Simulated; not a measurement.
# Ge8Mo4, a composed functional: a self-consistent calculation at fixed positions

Program: an electronic-structure code (development build), plane waves with its own PAW datasets. The cell is strained, with displaced atoms. It was generated, and needn't be a real material.

## Input

Lengths are in Å, energies in eV and positions fractional. Keys for the starting density, mixing and convergence are left out.

```yaml
crystal:
  lattice:
    - [6.616965, -0.022642, 0.041807]
    - [-0.012319, 3.583308, -0.000453]
    - [0.056564, -0.001127, 8.824562]
  atoms:
    - { symbol: Ge, position: [0.823762, 0.25817, 0.030606] }
    - { symbol: Ge, position: [0.595763, 0.757492, 0.53594] }
    - { symbol: Ge, position: [0.366279, 0.300977, 0.442818] }
    - { symbol: Ge, position: [0.12727, 0.786907, 0.965382] }
    - { symbol: Mo, position: [0.234053, 0.27633, 0.178721] }
    - { symbol: Mo, position: [0.257955, 0.827179, 0.689245] }
    - { symbol: Mo, position: [0.724492, 0.228882, 0.313776] }
    - { symbol: Mo, position: [0.721278, 0.727807, 0.847013] }
    - { symbol: Ge, position: [0.955315, 0.219916, 0.61286] }
    - { symbol: Ge, position: [0.560773, 0.714669, 0.126251] }
    - { symbol: Ge, position: [0.419692, 0.257221, 0.864303] }
    - { symbol: Ge, position: [0.093263, 0.70459, 0.316036] }
kpoints:
  mp_grid: { grid: [3, 5, 2], shift: [0.5, 0.0, 0.5] }
magnetization:
  spin_polarized: false
scf:
  occupations: { method: fermi_dirac, width: 0.0441 }
  lower_state_search: "off"
hamiltonian:
  pseudopotentials: { kind: paw }
  xc: { exchange: rpw86, correlation: pbe }
basis:
  ecutwfc: 420
```

## Result

- Free energy: -54595.0506 eV per cell, -4549.5875 eV per atom (its zero depends on the PAW datasets)
- Energy extrapolated to zero smearing: -54595.0458 eV per cell
- Valence electrons: 168
- k-points at the start of the run: 15
- Spin: not polarised

Electrons near each atom are the smooth valence density's integral over a sphere (radii in Å: Ge 1.40, Mo 1.40). The spheres may overlap, only waves up to 11 Å⁻¹ are summed, and the values aren't ionic charges.

| Atom | Electrons |
|---|---|
| Ge 1 | 13.35 |
| Ge 2 | 13.15 |
| Ge 3 | 13.31 |
| Ge 4 | 13.11 |
| Mo 5 | 13.05 |
| Mo 6 | 12.70 |
| Mo 7 | 12.58 |
| Mo 8 | 12.67 |
| Ge 9 | 12.79 |
| Ge 10 | 13.16 |
| Ge 11 | 13.19 |
| Ge 12 | 13.38 |

Long-wave Fourier components of the smooth valence density, as its integral over the cell times exp(-iG·r), in electrons:

| h k l | d, Å | Re | Im |
|---|---|---|---|
| 0 0 1 | 8.824 | 6.41 | -5.29 |
| 1 0 0 | 6.616 | -8.10 | -5.21 |
| 1 0 1 | 5.326 | 3.39 | 2.97 |
| 1 0 -1 | 5.262 | 3.27 | 6.55 |
| 0 0 2 | 4.412 | 7.47 | 2.03 |
| 1 0 2 | 3.692 | -1.41 | 4.05 |
| 1 0 -2 | 3.649 | -6.29 | 14.9 |
| 0 1 0 | 3.583 | -2.08 | -1.20 |
| 0 1 -1 | 3.320 | 7.66 | -5.55 |
| 0 1 1 | 3.320 | -9.94 | 14.4 |
| 2 0 0 | 3.308 | -11.3 | -10.4 |
| 1 -1 0 | 3.160 | 2.78 | 2.12 |
| 1 1 0 | 3.142 | 6.55 | -3.22 |
| 2 0 1 | 3.111 | -25.8 | 0.26 |

This state isn't known to be the ground state.
